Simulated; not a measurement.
# Be5Au, a composed functional: a self-consistent calculation at fixed positions

Program: an electronic-structure code (development build), plane waves with its own PAW datasets. The cell is strained, with displaced atoms. It was generated, and needn't be a real material.

## Input

Lengths are in Å, energies in eV and positions fractional. Keys for the starting density, mixing and convergence are left out.

```yaml
crystal:
  lattice:
    - [0.022368, 3.100283, 3.065781]
    - [3.090479, 0.024367, 3.063782]
    - [3.084254, 3.092058, 0.030593]
  atoms:
    - { symbol: Be, position: [0.590703, 0.614336, 0.59632] }
    - { symbol: Be, position: [0.071245, 0.659515, 0.668711] }
    - { symbol: Be, position: [0.546307, 0.559563, 0.127766] }
    - { symbol: Be, position: [0.580693, 0.146024, 0.667943] }
    - { symbol: Au, position: [0.005547, 0.981276, 0.991444] }
    - { symbol: Be, position: [0.287654, 0.195974, 0.320913] }
kpoints:
  mp_grid: { grid: [5, 5, 5], shift: [0.0, 0.5, 0.0] }
magnetization:
  spin_polarized: false
scf:
  occupations: { method: fermi_dirac, width: 0.0227 }
  lower_state_search: "off"
hamiltonian:
  pseudopotentials: { kind: paw }
  xc: { exchange: r2scan, correlation: pbe }
basis:
  ecutwfc: 500
```

## Result

- Free energy: -13627.4480 eV per cell, -2271.2413 eV per atom (its zero depends on the PAW datasets)
- Energy extrapolated to zero smearing: -13627.4474 eV per cell
- Valence electrons: 29
- k-points at the start of the run: 63
- Spin: not polarised

Electrons near each atom are the smooth valence density's integral over a sphere (radii in Å: Be 1.31, Au 1.40). The spheres may overlap, only waves up to 11 Å⁻¹ are summed, and the values aren't ionic charges.

| Atom | Electrons |
|---|---|
| Be 1 | 2.40 |
| Be 2 | 2.37 |
| Be 3 | 2.49 |
| Be 4 | 2.40 |
| Au 5 | 18.21 |
| Be 6 | 2.07 |

Long-wave Fourier components of the smooth valence density, as its integral over the cell times exp(-iG·r), in electrons:

| h k l | d, Å | Re | Im |
|---|---|---|---|
| 1 1 1 | 3.575 | 12.5 | 1.45 |
| 1 0 0 | 3.540 | 11.4 | -0.50 |
| 0 1 0 | 3.537 | 12.0 | 1.74 |
| 0 0 1 | 3.527 | 11.9 | 1.40 |
| 1 0 1 | 3.084 | 11.4 | 0.61 |
| 0 1 1 | 3.076 | 11.0 | 2.14 |
| 1 1 0 | 3.049 | 11.8 | 1.21 |
| 1 1 2 | 2.183 | 8.10 | 1.07 |
| 2 1 1 | 2.180 | 8.04 | 0.78 |
| 1 2 1 | 2.176 | 7.80 | 2.06 |
| 1 -1 0 | 2.172 | 8.13 | -1.41 |
| 0 1 -1 | 2.157 | 8.02 | 0.52 |
| 1 0 -1 | 2.156 | 8.10 | -0.73 |
| 2 1 2 | 1.867 | 5.98 | 1.10 |

This state isn't known to be the ground state.
